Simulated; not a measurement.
# C4Pr2Si4, a composed functional: a self-consistent calculation at fixed positions

Program: an electronic-structure code (development build), plane waves with its own PAW datasets. The cell is a known structure type with other elements put in, then strained and with its atoms displaced. It was generated, and needn't be a real material.

## Input

Lengths are in Å, energies in eV and positions fractional. Keys for the starting density, mixing and convergence are left out.

```yaml
crystal:
  lattice:
    - [5.906382, 0.072929, 0.006574]
    - [0.072929, 6.180232, 0.063027]
    - [0.00466, 0.04468, 4.093154]
  atoms:
    - { symbol: C, position: [0.140303, 0.662311, 0.490337] }
    - { symbol: C, position: [0.329035, 0.150787, 0.518673] }
    - { symbol: C, position: [0.834802, 0.327986, 0.489918] }
    - { symbol: C, position: [0.638575, 0.835872, 0.489544] }
    - { symbol: Pr, position: [0.996753, 0.018124, 0.979822] }
    - { symbol: Pr, position: [0.485757, 0.484145, 0.985402] }
    - { symbol: Si, position: [0.359859, 0.8827, 0.502095] }
    - { symbol: Si, position: [0.157183, 0.381686, 0.463893] }
    - { symbol: Si, position: [0.627682, 0.142616, 0.482337] }
    - { symbol: Si, position: [0.874388, 0.673144, 0.509433] }
kpoints:
  mp_grid: { grid: [3, 3, 5], shift: [0.0, 0.0, 0.5] }
magnetization:
  spin_polarized: false
scf:
  occupations: { method: fermi_dirac, width: 0.1091 }
  lower_state_search: "off"
hamiltonian:
  pseudopotentials: { kind: paw }
  xc: { exchange: rpbe, correlation: pbe }
basis:
  ecutwfc: 420
```

## Result

- Free energy: -17447.5147 eV per cell, -1744.7515 eV per atom (its zero depends on the PAW datasets)
- Energy extrapolated to zero smearing: -17447.0689 eV per cell
- Valence electrons: 58
- k-points at the start of the run: 23
- Spin: not polarised

Electrons near each atom are the smooth valence density's integral over a sphere (radii in Å: C 1.06, Pr 1.40, Si 1.40). The spheres may overlap, only waves up to 11 Å⁻¹ are summed, and the values aren't ionic charges.

| Atom | Electrons |
|---|---|
| C 1 | 4.35 |
| C 2 | 4.38 |
| C 3 | 3.97 |
| C 4 | 4.30 |
| Pr 5 | 10.51 |
| Pr 6 | 10.51 |
| Si 7 | 5.14 |
| Si 8 | 4.76 |
| Si 9 | 4.90 |
| Si 10 | 4.96 |

Long-wave Fourier components of the smooth valence density, as its integral over the cell times exp(-iG·r), in electrons:

| h k l | d, Å | Re | Im |
|---|---|---|---|
| 0 1 0 | 6.178 | 0.84 | -1.90 |
| 1 0 0 | 5.905 | -0.10 | -1.30 |
| 1 1 0 | 4.321 | 9.06 | 1.34 |
| 1 -1 0 | 4.218 | 9.18 | 0.46 |
| 0 0 1 | 4.093 | -4.14 | 1.01 |
| 0 1 1 | 3.445 | -0.57 | -1.04 |
| 0 1 -1 | 3.379 | -0.66 | -2.30 |
| 1 0 1 | 3.367 | 0.33 | -0.15 |
| 1 0 -1 | 3.361 | -0.15 | -0.15 |
| 0 2 0 | 3.089 | 6.15 | -0.22 |
| 1 1 1 | 2.995 | 15.8 | 1.58 |
| 1 -1 -1 | 2.957 | 14.7 | -0.59 |
| 2 0 0 | 2.953 | 6.90 | 0.58 |
| 1 1 -1 | 2.948 | 15.0 | -0.66 |

This state isn't known to be the ground state.
